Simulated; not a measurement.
# Sc6Bi6Ni4, a composed functional: a self-consistent calculation at fixed positions

Program: an electronic-structure code (development build), plane waves with its own PAW datasets. The cell is a known structure type with other elements put in, then strained and with its atoms displaced. It was generated, and needn't be a real material.

## Input

Lengths are in Å, energies in eV and positions fractional. Keys for the starting density, mixing and convergence are left out.

```yaml
crystal:
  lattice:
    - [4.281601, -0.099035, -0.001438]
    - [2.261298, -5.337751, -0.020972]
    - [0.004734, -0.054818, -14.540949]
  atoms:
    - { symbol: Sc, position: [0.318576, 0.285762, 0.742972] }
    - { symbol: Sc, position: [0.65437, 0.731609, 0.246227] }
    - { symbol: Bi, position: [0.3839, 0.236582, 0.966312] }
    - { symbol: Bi, position: [0.605503, 0.749682, 0.468548] }
    - { symbol: Bi, position: [0.561933, 0.764616, 0.038501] }
    - { symbol: Bi, position: [0.395017, 0.233359, 0.545556] }
    - { symbol: Sc, position: [0.063338, 0.820093, 0.876801] }
    - { symbol: Sc, position: [0.935468, 0.181593, 0.402731] }
    - { symbol: Sc, position: [0.931083, 0.194963, 0.11227] }
    - { symbol: Sc, position: [0.09247, 0.854196, 0.616656] }
    - { symbol: Ni, position: [0.277505, 0.562348, 0.37924] }
    - { symbol: Ni, position: [0.821537, 0.385402, 0.901811] }
    - { symbol: Ni, position: [0.740117, 0.423027, 0.586409] }
    - { symbol: Ni, position: [0.209107, 0.534513, 0.095395] }
    - { symbol: Bi, position: [0.650999, 0.670399, 0.745157] }
    - { symbol: Bi, position: [0.355263, 0.295932, 0.260897] }
kpoints:
  mp_grid: { grid: [5, 4, 2], shift: [0.5, 0.5, 0.0] }
magnetization:
  spin_polarized: false
scf:
  occupations: { method: fermi_dirac }
  lower_state_search: "off"
hamiltonian:
  pseudopotentials: { kind: paw }
  xc: { exchange: r2scan, correlation: pbe }
basis:
  ecutwfc: 500
```

## Result

- Free energy: -110680.7433 eV per cell, -6917.5465 eV per atom (its zero depends on the PAW datasets)
- Energy extrapolated to zero smearing: -110680.5603 eV per cell
- Valence electrons: 228
- k-points at the start of the run: 20
- Spin: not polarised

Electrons near each atom are the smooth valence density's integral over a sphere (radii in Å: Sc 1.40, Bi 1.40, Ni 1.38). The spheres may overlap, only waves up to 11 Å⁻¹ are summed, and the values aren't ionic charges.

| Atom | Electrons |
|---|---|
| Sc 1 | 9.45 |
| Sc 2 | 9.38 |
| Bi 3 | 13.28 |
| Bi 4 | 13.20 |
| Bi 5 | 13.17 |
| Bi 6 | 13.30 |
| Sc 7 | 9.41 |
| Sc 8 | 9.50 |
| Sc 9 | 9.50 |
| Sc 10 | 9.48 |
| Ni 11 | 17.95 |
| Ni 12 | 17.81 |
| Ni 13 | 18.13 |
| Ni 14 | 17.87 |
| Bi 15 | 13.15 |
| Bi 16 | 13.23 |

Long-wave Fourier components of the smooth valence density, as its integral over the cell times exp(-iG·r), in electrons:

| h k l | d, Å | Re | Im |
|---|---|---|---|
| 0 0 1 | 14.541 | -1.40 | -0.38 |
| 0 0 2 | 7.270 | 28.1 | -1.38 |
| 0 1 0 | 5.284 | -50.9 | -10.8 |
| 0 1 1 | 4.978 | 2.33 | 1.54 |
| 0 1 -1 | 4.954 | -3.50 | -6.56 |
| 0 0 3 | 4.847 | 4.97 | 2.43 |
| 0 1 2 | 4.290 | -1.03 | -7.49 |
| 0 1 -2 | 4.259 | -1.16 | -6.22 |
| 1 1 0 | 4.030 | -4.03 | -6.73 |
| 1 0 0 | 3.904 | -17.9 | -5.03 |
| 1 1 1 | 3.887 | 11.3 | 5.85 |
| 1 1 -1 | 3.881 | -31.3 | -0.74 |
| 1 0 -1 | 3.773 | 33.9 | -9.31 |
| 1 0 1 | 3.768 | -12.5 | 0.70 |

This state isn't known to be the ground state.
